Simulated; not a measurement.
# SnRb2Br6, a composed functional: a self-consistent calculation at fixed positions

Program: an electronic-structure code (development build), plane waves with its own PAW datasets. The cell is a known structure type with other elements put in, at an estimated volume. It was generated, and needn't be a real material.

## Input

Lengths are in Å, energies in eV and positions fractional. Keys for the starting density, mixing and convergence are left out.

```yaml
crystal:
  lattice:
    - [0.0, 5.151357, 5.151357]
    - [5.151357, 0.0, 5.151357]
    - [5.151357, 5.151357, 0.0]
  atoms:
    - { symbol: Sn, position: [0.5, 0.5, 0.5] }
    - { symbol: Rb, position: [0.75, 0.75, 0.75] }
    - { symbol: Rb, position: [0.25, 0.25, 0.25] }
    - { symbol: Br, position: [0.25833, 0.74167, 0.74167] }
    - { symbol: Br, position: [0.74167, 0.25833, 0.74167] }
    - { symbol: Br, position: [0.74167, 0.25833, 0.25833] }
    - { symbol: Br, position: [0.25833, 0.74167, 0.25833] }
    - { symbol: Br, position: [0.74167, 0.74167, 0.25833] }
    - { symbol: Br, position: [0.25833, 0.25833, 0.74167] }
kpoints:
  mp_grid: { grid: [3, 3, 3], shift: [0.0, 0.0, 0.0] }
magnetization:
  spin_polarized: false
scf:
  occupations: { method: fermi_dirac }
  lower_state_search: "off"
hamiltonian:
  pseudopotentials: { kind: paw }
  xc: { exchange: r2scan, correlation: pbe }
basis:
  ecutwfc: 500
```

## Result

- Free energy: -29360.7509 eV per cell, -3262.3057 eV per atom (its zero depends on the PAW datasets)
- Energy extrapolated to zero smearing: -29360.7509 eV per cell
- Valence electrons: 74
- k-points at the start of the run: 4
- Spin: not polarised

Electrons near each atom are the smooth valence density's integral over a sphere (radii in Å: Sn 1.40, Rb 1.40, Br 1.40). The spheres may overlap, only waves up to 11 Å⁻¹ are summed, and the values aren't ionic charges.

| Atom | Electrons |
|---|---|
| Sn 1 | 12.43 |
| Rb 2 | 7.46 |
| Rb 3 | 7.46 |
| Br 4 | 6.21 |
| Br 5 | 6.21 |
| Br 6 | 6.21 |
| Br 7 | 6.21 |
| Br 8 | 6.21 |
| Br 9 | 6.21 |

Long-wave Fourier components of the smooth valence density, as its integral over the cell times exp(-iG·r), in electrons:

| h k l | d, Å | Re | Im |
|---|---|---|---|
| 0 0 1 | 5.948 | -13.5 | 0.00 |
| 0 1 0 | 5.948 | -13.5 | 0.00 |
| 1 0 0 | 5.948 | -13.5 | 0.00 |
| 1 1 1 | 5.948 | -13.5 | 0.00 |
| 0 1 1 | 5.151 | 8.43 | 0.00 |
| 1 0 1 | 5.151 | 8.43 | 0.00 |
| 1 1 0 | 5.151 | 8.43 | 0.00 |
| 0 1 -1 | 3.643 | 11.7 | 0.00 |
| 1 0 -1 | 3.643 | 11.7 | 0.00 |
| 1 1 2 | 3.643 | 11.7 | 0.00 |
| 1 -1 0 | 3.643 | 11.7 | 0.00 |
| 1 2 1 | 3.643 | 11.7 | 0.00 |
| 2 1 1 | 3.643 | 11.7 | 0.00 |
| 0 1 2 | 3.106 | -7.96 | 0.00 |

This state isn't known to be the ground state.
